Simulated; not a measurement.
# Hf4CuSi3, PBE: a self-consistent calculation at fixed positions

Program: an electronic-structure code (development build), plane waves with its own PAW datasets. The cell is a crystal's, with a point defect. It was generated, and needn't be a real material.

## Input

Lengths are in Å, energies in eV and positions fractional. Keys for the starting density, mixing and convergence are left out.

```yaml
crystal:
  lattice:
    - [-0.037309, 3.776065, -0.119119]
    - [4.845693, -1.93626, 0.119914]
    - [-2.012241, 2.165387, -8.488809]
  atoms:
    - { symbol: Hf, position: [0.067406, 0.847058, 0.65393] }
    - { symbol: Hf, position: [0.866103, 0.16256, 0.380544] }
    - { symbol: Hf, position: [0.716969, 0.335577, 0.850467] }
    - { symbol: Hf, position: [0.239239, 0.699719, 0.164558] }
    - { symbol: Cu, position: [0.005946, 0.022257, 0.019462] }
    - { symbol: Si, position: [0.51484, 0.431293, 0.59987] }
    - { symbol: Si, position: [0.60654, 0.599833, 0.388036] }
    - { symbol: Si, position: [0.482626, 0.836199, 0.868808] }
kpoints:
  mp_grid: { grid: [5, 4, 2], shift: [0.5, 0.0, 0.0] }
magnetization:
  spin_polarized: false
scf:
  occupations: { method: fermi_dirac }
  lower_state_search: "off"
hamiltonian:
  pseudopotentials: { kind: paw }
  xc: pbe
basis:
  ecutwfc: 420
```

## Result

- Free energy: -71419.4684 eV per cell, -8927.4335 eV per atom (its zero depends on the PAW datasets)
- Energy extrapolated to zero smearing: -71419.3901 eV per cell
- Valence electrons: 135
- k-points at the start of the run: 22
- Spin: not polarised

Electrons near each atom are the smooth valence density's integral over a sphere (radii in Å: Hf 1.40, Cu 1.40, Si 1.40). The spheres may overlap, only waves up to 11 Å⁻¹ are summed, and the values aren't ionic charges.

| Atom | Electrons |
|---|---|
| Hf 1 | 24.16 |
| Hf 2 | 24.02 |
| Hf 3 | 23.96 |
| Hf 4 | 23.84 |
| Cu 5 | 18.72 |
| Si 6 | 3.91 |
| Si 7 | 3.64 |
| Si 8 | 3.88 |

Long-wave Fourier components of the smooth valence density, as its integral over the cell times exp(-iG·r), in electrons:

| h k l | d, Å | Re | Im |
|---|---|---|---|
| 0 0 1 | 8.392 | 10.2 | 2.28 |
| 0 1 0 | 4.684 | 19.8 | 1.38 |
| 0 1 -1 | 4.589 | -9.56 | 3.52 |
| 0 0 2 | 4.196 | -5.36 | 1.10 |
| 0 1 1 | 3.724 | 0.38 | -0.50 |
| 0 1 -2 | 3.585 | -42.6 | -5.57 |
| 1 -1 1 | 3.535 | 38.8 | 3.68 |
| 1 0 0 | 3.441 | 38.3 | 6.47 |
| 1 0 1 | 3.397 | -18.6 | -7.90 |
| 1 -1 0 | 3.332 | -16.5 | -6.69 |
| 1 -1 2 | 3.189 | 6.25 | 0.56 |
| 1 0 -1 | 3.007 | 9.77 | -4.17 |
| 1 0 2 | 2.920 | -41.2 | -5.93 |
| 0 1 2 | 2.806 | 67.3 | -17.7 |

This state isn't known to be the ground state.
